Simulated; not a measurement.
# Ru2Pr2Si2, PBE: a self-consistent calculation at fixed positions

Program: an electronic-structure code (development build), plane waves with its own PAW datasets. The cell matches entry 1536472 of the Crystallography Open Database, at 1.021 times its volume per atom.

## Input

Lengths are in Å, energies in eV and positions fractional. Keys for the starting density, mixing and convergence are left out.

```yaml
crystal:
  lattice:
    - [4.221672, 0.0, 0.0]
    - [0.0, 4.221672, 0.0]
    - [0.0, 0.0, 6.928699]
  atoms:
    - { symbol: Ru, position: [0.75, 0.25, 0.0] }
    - { symbol: Ru, position: [0.25, 0.75, 0.0] }
    - { symbol: Pr, position: [0.25, 0.25, 0.676] }
    - { symbol: Pr, position: [0.75, 0.75, 0.324] }
    - { symbol: Si, position: [0.25, 0.25, 0.173] }
    - { symbol: Si, position: [0.75, 0.75, 0.827] }
kpoints:
  mp_grid: { grid: [4, 4, 3], shift: [0.0, 0.0, 0.5] }
magnetization:
  spin_polarized: false
scf:
  occupations: { method: gaussian, width: 0.0308 }
  lower_state_search: "off"
hamiltonian:
  pseudopotentials: { kind: paw }
  xc: pbe
basis:
  ecutwfc: 420
```

## Result

- Free energy: -26901.2844 eV per cell, -4483.5474 eV per atom (its zero depends on the PAW datasets)
- Energy extrapolated to zero smearing: -26901.2738 eV per cell
- Valence electrons: 66
- k-points at the start of the run: 12
- Spin: not polarised

Electrons near each atom are the smooth valence density's integral over a sphere (radii in Å: Ru 1.40, Pr 1.40, Si 1.40). The spheres may overlap, only waves up to 11 Å⁻¹ are summed, and the values aren't ionic charges.

| Atom | Electrons |
|---|---|
| Ru 1 | 15.42 |
| Ru 2 | 15.42 |
| Pr 3 | 10.44 |
| Pr 4 | 10.44 |
| Si 5 | 3.76 |
| Si 6 | 3.76 |

Long-wave Fourier components of the smooth valence density, as its integral over the cell times exp(-iG·r), in electrons:

| h k l | d, Å | Re | Im |
|---|---|---|---|
| 0 0 1 | 6.929 | 22.3 | 0.00 |
| 0 1 1 | 3.605 | 9.58 | 0.00 |
| 0 1 -1 | 3.605 | -9.58 | 0.00 |
| 1 0 1 | 3.605 | 9.58 | 0.00 |
| 1 0 -1 | 3.605 | -9.58 | 0.00 |
| 0 0 2 | 3.464 | 11.7 | 0.00 |
| 1 1 0 | 2.985 | 6.11 | 0.00 |
| 1 -1 0 | 2.985 | -6.11 | 0.00 |
| 1 1 1 | 2.741 | 21.3 | 0.00 |
| 1 1 -1 | 2.741 | 21.3 | 0.00 |
| 1 -1 1 | 2.741 | -21.3 | 0.00 |
| 1 -1 -1 | 2.741 | -21.3 | 0.00 |
| 0 1 2 | 2.678 | -8.59 | 0.00 |
| 0 1 -2 | 2.678 | 8.59 | 0.00 |

This state isn't known to be the ground state.
